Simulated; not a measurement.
# Ge6Ni6Tl2, PBE: a self-consistent calculation at fixed positions

Program: an electronic-structure code (development build), plane waves with its own PAW datasets. The cell is a known structure type with other elements put in, then strained and with its atoms displaced. It was generated, and needn't be a real material.

## Input

Lengths are in Å, energies in eV and positions fractional. Keys for the starting density, mixing and convergence are left out.

```yaml
crystal:
  lattice:
    - [-0.00483, 4.128601, 0.022403]
    - [4.108304, -0.00483, 0.001476]
    - [2.047174, 1.992635, -12.479986]
  atoms:
    - { symbol: Ge, position: [0.986773, 0.953978, 0.003907] }
    - { symbol: Ni, position: [0.546981, 0.074127, 0.887543] }
    - { symbol: Ni, position: [0.048144, 0.551653, 0.893356] }
    - { symbol: Ni, position: [0.413406, 0.954783, 0.108826] }
    - { symbol: Ni, position: [0.983723, 0.443746, 0.114027] }
    - { symbol: Ge, position: [0.76796, 0.217357, 0.48748] }
    - { symbol: Ge, position: [0.239112, 0.695374, 0.509598] }
    - { symbol: Ge, position: [0.05911, 0.152272, 0.790689] }
    - { symbol: Ge, position: [0.896807, 0.911526, 0.208223] }
    - { symbol: Ni, position: [0.19647, 0.220998, 0.589308] }
    - { symbol: Ni, position: [0.785632, 0.80835, 0.387466] }
    - { symbol: Tl, position: [0.313617, 0.323386, 0.311677] }
    - { symbol: Tl, position: [0.619629, 0.66426, 0.695129] }
    - { symbol: Ge, position: [0.458131, 0.465795, 0.001425] }
kpoints:
  mp_grid: { grid: [5, 5, 2], shift: [0.0, 0.5, 0.5] }
magnetization:
  spin_polarized: false
scf:
  occupations: { method: fermi_dirac }
  lower_state_search: "off"
hamiltonian:
  pseudopotentials: { kind: paw }
  xc: pbe
basis:
  ecutwfc: 420
```

## Result

- Free energy: -83694.5583 eV per cell, -5978.1827 eV per atom (its zero depends on the PAW datasets)
- Energy extrapolated to zero smearing: -83694.4226 eV per cell
- Valence electrons: 218
- k-points at the start of the run: 25
- Spin: not polarised

Electrons near each atom are the smooth valence density's integral over a sphere (radii in Å: Ge 1.40, Ni 1.38, Tl 1.40). The spheres may overlap, only waves up to 11 Å⁻¹ are summed, and the values aren't ionic charges.

| Atom | Electrons |
|---|---|
| Ge 1 | 13.48 |
| Ni 2 | 17.90 |
| Ni 3 | 17.98 |
| Ni 4 | 17.99 |
| Ni 5 | 18.00 |
| Ge 6 | 13.10 |
| Ge 7 | 13.30 |
| Ge 8 | 13.24 |
| Ge 9 | 13.38 |
| Ni 10 | 18.08 |
| Ni 11 | 17.88 |
| Tl 12 | 11.34 |
| Tl 13 | 11.33 |
| Ge 14 | 13.41 |

Long-wave Fourier components of the smooth valence density, as its integral over the cell times exp(-iG·r), in electrons:

| h k l | d, Å | Re | Im |
|---|---|---|---|
| 0 0 1 | 12.491 | 24.0 | -2.89 |
| 0 0 2 | 6.246 | 33.8 | 1.47 |
| 0 0 3 | 4.164 | -19.5 | -0.22 |
| 1 0 0 | 4.080 | 22.2 | -7.49 |
| 1 0 1 | 4.066 | 13.5 | -7.80 |
| 0 1 0 | 4.054 | 13.4 | -6.99 |
| 0 1 1 | 4.053 | 17.9 | -5.57 |
| 1 0 -1 | 3.715 | -10.5 | -1.15 |
| 0 1 -1 | 3.685 | -15.0 | 6.64 |
| 0 1 2 | 3.683 | -13.1 | 0.10 |
| 1 0 2 | 3.683 | -25.5 | -10.3 |
| 1 0 -2 | 3.200 | 17.4 | -6.55 |
| 0 1 -2 | 3.175 | -0.51 | -2.13 |
| 0 1 3 | 3.172 | 5.90 | 6.67 |

This state isn't known to be the ground state.
